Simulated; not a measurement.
# CrF6Cs2Na, CAM-B3LYP: a self-consistent calculation at fixed positions

Program: an electronic-structure code (development build), plane waves with its own PAW datasets. The cell is a known structure type with other elements put in, at an estimated volume. It was generated, and needn't be a real material.

## Input

Lengths are in Å, energies in eV and positions fractional. Keys for the starting density, mixing and convergence are left out.

```yaml
crystal:
  lattice:
    - [0.0, 4.222283, 4.222283]
    - [4.222283, 0.0, 4.222283]
    - [4.222283, 4.222283, 0.0]
  atoms:
    - { symbol: Cr, position: [0.0, 0.0, 0.0] }
    - { symbol: F, position: [0.7707, 0.2293, 0.2293] }
    - { symbol: F, position: [0.2293, 0.7707, 0.2293] }
    - { symbol: F, position: [0.2293, 0.7707, 0.7707] }
    - { symbol: F, position: [0.7707, 0.2293, 0.7707] }
    - { symbol: F, position: [0.2293, 0.2293, 0.7707] }
    - { symbol: F, position: [0.7707, 0.7707, 0.2293] }
    - { symbol: Cs, position: [0.25, 0.25, 0.25] }
    - { symbol: Cs, position: [0.75, 0.75, 0.75] }
    - { symbol: Na, position: [0.5, 0.5, 0.5] }
kpoints:
  mp_grid: { grid: [2, 2, 2], shift: [0, 0, 0] }
magnetization:
  spin_polarized: false
scf:
  occupations: { method: fermi_dirac }
hamiltonian:
  pseudopotentials: { kind: paw }
  xc: cam_b3lyp
basis:
  ecutwfc: 420
```

## Result

The hybrid ran on the mesh above. Its free energy and density were then corrected to a 4×4×4 mesh, by adding the change that a BLYP run showed between the two meshes.

- Free energy: -21132.5602 eV per cell, -2113.2560 eV per atom (its zero depends on the PAW datasets)
- Valence electrons: 83
- k-points at the start of the run: 3
- Spin: not polarised

Electrons near each atom are the smooth valence density's integral over a sphere (radii in Å: Cr 1.40, F 0.96, Cs 1.40, Na 1.40). The spheres may overlap, only waves up to 11 Å⁻¹ are summed, and the values aren't ionic charges.

| Atom | Electrons |
|---|---|
| Cr 1 | 14.07 |
| F 2 | 6.75 |
| F 3 | 6.75 |
| F 4 | 6.75 |
| F 5 | 6.75 |
| F 6 | 6.75 |
| F 7 | 6.75 |
| Cs 8 | 6.73 |
| Cs 9 | 6.73 |
| Na 10 | 8.43 |

Long-wave Fourier components of the smooth valence density, as the integral over the cell of the density times exp(-iG·r), in electrons:

| h k l | d, Å | Re | Im |
|---|---|---|---|
| 0 0 1 | 4.875 | 8.77 | 0.00 |
| 0 1 0 | 4.875 | 8.77 | 0.00 |
| 1 0 0 | 4.875 | 8.77 | 0.00 |
| 1 1 1 | 4.875 | 8.77 | 0.00 |
| 0 1 1 | 4.222 | 21.3 | 0.00 |
| 1 0 1 | 4.222 | 21.3 | 0.00 |
| 1 1 0 | 4.222 | 21.3 | 0.00 |
| 0 1 -1 | 2.986 | 11.4 | 0.00 |
| 1 0 -1 | 2.986 | 11.4 | 0.00 |
| 1 1 2 | 2.986 | 11.4 | 0.00 |
| 1 2 1 | 2.986 | 11.4 | 0.00 |
| 1 -1 0 | 2.986 | 11.4 | 0.00 |
| 2 1 1 | 2.986 | 11.4 | 0.00 |
| 0 1 2 | 2.546 | 0.79 | 0.00 |

This state isn't known to be the ground state. Spin polarisation was switched off, and a magnetic state may lie much lower.
